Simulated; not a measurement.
# Nb6Sb2, PBEsol: a self-consistent calculation at fixed positions

Program: an electronic-structure code (development build), plane waves with its own PAW datasets. The cell matches entry 1538942 of the Crystallography Open Database, at 0.967 times its volume per atom.

## Input

Lengths are in Å, energies in eV and positions fractional. Keys for the starting density, mixing and convergence are left out.

```yaml
crystal:
  lattice:
    - [5.20085693, 0.0, 0.0]
    - [0.0, 5.20085693, 0.0]
    - [0.0, 0.0, 5.20085693]
  atoms:
    - { symbol: Nb, position: [0.25, 0.0, 0.5] }
    - { symbol: Nb, position: [0.5, 0.75, 0.0] }
    - { symbol: Nb, position: [0.75, 0.0, 0.5] }
    - { symbol: Nb, position: [0.5, 0.25, 0.0] }
    - { symbol: Nb, position: [0.0, 0.5, 0.75] }
    - { symbol: Nb, position: [0.0, 0.5, 0.25] }
    - { symbol: Sb, position: [0.0, 0.0, 0.0] }
    - { symbol: Sb, position: [0.5, 0.5, 0.5] }
kpoints:
  mp_grid: { grid: [4, 4, 4], shift: [0.0, 0.0, 0.0] }
magnetization:
  spin_polarized: false
scf:
  occupations: { method: gaussian, width: 0.0112 }
  lower_state_search: "off"
hamiltonian:
  pseudopotentials: { kind: paw }
  xc: pbesol
basis:
  ecutwfc: 420
```

## Result

- Free energy: -39791.5845 eV per cell, -4973.9481 eV per atom (its zero depends on the PAW datasets)
- Energy extrapolated to zero smearing: -39791.5840 eV per cell
- Valence electrons: 108
- k-points at the start of the run: 10
- Spin: not polarised

Electrons near each atom are the smooth valence density's integral over a sphere (radii in Å: Nb 1.40, Sb 1.40). The spheres may overlap, only waves up to 11 Å⁻¹ are summed, and the values aren't ionic charges.

| Atom | Electrons |
|---|---|
| Nb 1 | 11.58 |
| Nb 2 | 11.58 |
| Nb 3 | 11.58 |
| Nb 4 | 11.58 |
| Nb 5 | 11.58 |
| Nb 6 | 11.58 |
| Sb 7 | 13.50 |
| Sb 8 | 13.50 |

Long-wave Fourier components of the smooth valence density, as its integral over the cell times exp(-iG·r), in electrons:

| h k l | d, Å | Re | Im |
|---|---|---|---|
| 0 1 1 | 3.678 | 3.93 | 0.00 |
| 0 1 -1 | 3.678 | 3.93 | 0.00 |
| 1 0 1 | 3.678 | 3.93 | 0.00 |
| 1 0 -1 | 3.678 | 3.93 | 0.00 |
| 1 1 0 | 3.678 | 3.93 | 0.00 |
| 1 -1 0 | 3.678 | 3.93 | 0.00 |
| 0 0 2 | 2.600 | 27.1 | 0.00 |
| 0 2 0 | 2.600 | 27.1 | 0.00 |
| 2 0 0 | 2.600 | 27.1 | 0.00 |
| 0 1 2 | 2.326 | 19.1 | 0.00 |
| 0 1 -2 | 2.326 | 19.1 | 0.00 |
| 0 2 1 | 2.326 | -19.1 | 0.00 |
| 0 2 -1 | 2.326 | -19.1 | 0.00 |
| 1 0 2 | 2.326 | -19.1 | 0.00 |

This state isn't known to be the ground state.
